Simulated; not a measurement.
# BaSb2O6, r2SCAN with spin-orbit coupling: a self-consistent calculation at fixed positions

Program: an electronic-structure code (development build), plane waves with its own PAW datasets. The cell matches entry 2009658 of the Crystallography Open Database, at 0.973 times its volume per atom.

## Input

Lengths are in Å, energies in eV and positions fractional. Keys for the starting density, mixing and convergence are left out.

```yaml
crystal:
  lattice:
    - [2.627325, 4.550658, 0.0]
    - [-2.627325, 4.550658, 0.0]
    - [0.0, 0.0, 5.707035]
  atoms:
    - { symbol: Ba, position: [0.0, 0.0, 0.0] }
    - { symbol: Sb, position: [0.33333, 0.33334, 0.5] }
    - { symbol: Sb, position: [0.66667, 0.66666, 0.5] }
    - { symbol: O, position: [0.3875, 0.6125, 0.3159] }
    - { symbol: O, position: [0.0, 0.3875, 0.3159] }
    - { symbol: O, position: [0.6125, 0.0, 0.3159] }
    - { symbol: O, position: [0.0, 0.6125, 0.6841] }
    - { symbol: O, position: [0.6125, 0.3875, 0.6841] }
    - { symbol: O, position: [0.3875, 0.0, 0.6841] }
kpoints:
  mp_grid: { grid: [4, 4, 3], shift: [0.0, 0.0, 0.5] }
magnetization:
  noncollinear: true
  spin_orbit: true
scf:
  occupations: { method: fermi_dirac }
hamiltonian:
  pseudopotentials: { kind: paw_fr }
  xc: r2scan
basis:
  ecutwfc: 500
```

## Result

- Free energy: -22341.4721 eV per cell, -2482.3858 eV per atom (its zero depends on the PAW datasets)
- Energy extrapolated to zero smearing: -22341.4721 eV per cell
- Valence electrons: 76
- k-points at the start of the run: 9
- Spin: spinor wavefunctions, with every site's spin moment under 0.01 μB

Electrons near each atom are the smooth valence density's integral over a sphere (radii in Å: Ba 1.40, Sb 1.40, O 0.95). The spheres may overlap, only waves up to 11 Å⁻¹ are summed, and the values aren't ionic charges.

| Atom | Electrons |
|---|---|
| Ba 1 | 7.33 |
| Sb 2 | 14.36 |
| Sb 3 | 14.36 |
| O 4 | 5.87 |
| O 5 | 5.87 |
| O 6 | 5.87 |
| O 7 | 5.87 |
| O 8 | 5.87 |
| O 9 | 5.87 |

Long-wave Fourier components of the smooth valence density, as its integral over the cell times exp(-iG·r), in electrons:

| h k l | d, Å | Re | Im |
|---|---|---|---|
| 0 0 1 | 5.707 | -31.2 | 0.00 |
| 0 1 0 | 4.551 | -10.9 | 0.00 |
| 1 0 0 | 4.551 | -10.9 | 0.00 |
| 1 1 0 | 4.551 | -10.9 | 0.00 |
| 0 1 1 | 3.558 | 16.3 | 0.00 |
| 0 1 -1 | 3.558 | 16.3 | 0.00 |
| 1 0 1 | 3.558 | 16.3 | 0.00 |
| 1 0 -1 | 3.558 | 16.3 | 0.00 |
| 1 1 1 | 3.558 | 16.3 | 0.00 |
| 1 1 -1 | 3.558 | 16.3 | 0.00 |
| 0 0 2 | 2.853 | 2.02 | 0.00 |
| 1 2 0 | 2.627 | 6.87 | 0.00 |
| 1 -1 0 | 2.627 | 6.87 | 0.00 |
| 2 1 0 | 2.627 | 6.87 | 0.00 |

This state isn't known to be the ground state.
